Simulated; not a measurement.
# Ru2Sn2Ce, HSE06: a self-consistent calculation at fixed positions

Program: an electronic-structure code (development build), plane waves with its own PAW datasets. The cell is a known structure type with other elements put in, then strained and with its atoms displaced. It was generated, and needn't be a real material.

## Input

Lengths are in Å, energies in eV and positions fractional. Keys for the starting density, mixing and convergence are left out.

```yaml
crystal:
  lattice:
    - [-0.070047, 4.364872, -0.075573]
    - [4.386401, -0.070047, -0.03175]
    - [2.195329, 2.235843, -5.125995]
  atoms:
    - { symbol: Ru, position: [0.740914, 0.222196, 0.53254] }
    - { symbol: Ru, position: [0.266667, 0.752603, 0.487181] }
    - { symbol: Sn, position: [0.349088, 0.357521, 0.259542] }
    - { symbol: Sn, position: [0.629606, 0.617511, 0.765672] }
    - { symbol: Ce, position: [0.010941, 0.027767, 0.005194] }
kpoints:
  mp_grid: { grid: [3, 3, 2], shift: [0, 0, 0] }
magnetization:
  spin_polarized: false
scf:
  occupations: { method: cold, width: 0.1257 }
hamiltonian:
  pseudopotentials: { kind: paw }
  xc: hse06
basis:
  ecutwfc: 420
```

## Result

The hybrid ran on the mesh above. Its free energy and density were then corrected to a 5×5×4 mesh, by adding the change that a PBE run showed between the two meshes.

- Free energy: -30396.5487 eV per cell, -6079.3097 eV per atom (its zero depends on the PAW datasets)
- Valence electrons: 72
- k-points at the start of the run: 10
- Spin: not polarised

Electrons near each atom are the smooth valence density's integral over a sphere (radii in Å: Ru 1.40, Sn 1.40, Ce 1.40). The spheres may overlap, only waves up to 11 Å⁻¹ are summed, and the values aren't ionic charges.

| Atom | Electrons |
|---|---|
| Ru 1 | 15.42 |
| Ru 2 | 15.39 |
| Sn 3 | 12.90 |
| Sn 4 | 12.87 |
| Ce 5 | 9.19 |

Long-wave Fourier components of the smooth valence density, as its integral over the cell times exp(-iG·r), in electrons:

| h k l | d, Å | Re | Im |
|---|---|---|---|
| 0 0 1 | 5.070 | -17.8 | 1.34 |
| 1 0 1 | 4.058 | -10.7 | -0.38 |
| 0 1 1 | 4.047 | -7.27 | -1.38 |
| 0 1 0 | 4.002 | -4.84 | -2.08 |
| 1 0 0 | 3.956 | -8.08 | -1.27 |
| 1 -1 0 | 3.143 | 1.55 | 2.42 |
| 1 1 1 | 3.043 | 0.96 | -0.03 |
| 1 0 2 | 2.718 | 16.1 | -1.85 |
| 0 1 2 | 2.697 | 9.80 | -1.49 |
| 1 -1 1 | 2.689 | 21.7 | -2.68 |
| 0 1 -1 | 2.657 | 9.65 | 0.57 |
| 1 -1 -1 | 2.655 | 19.7 | -0.27 |
| 1 1 2 | 2.651 | 22.5 | -2.23 |
| 1 0 -1 | 2.627 | 17.9 | 1.60 |

This state isn't known to be the ground state.
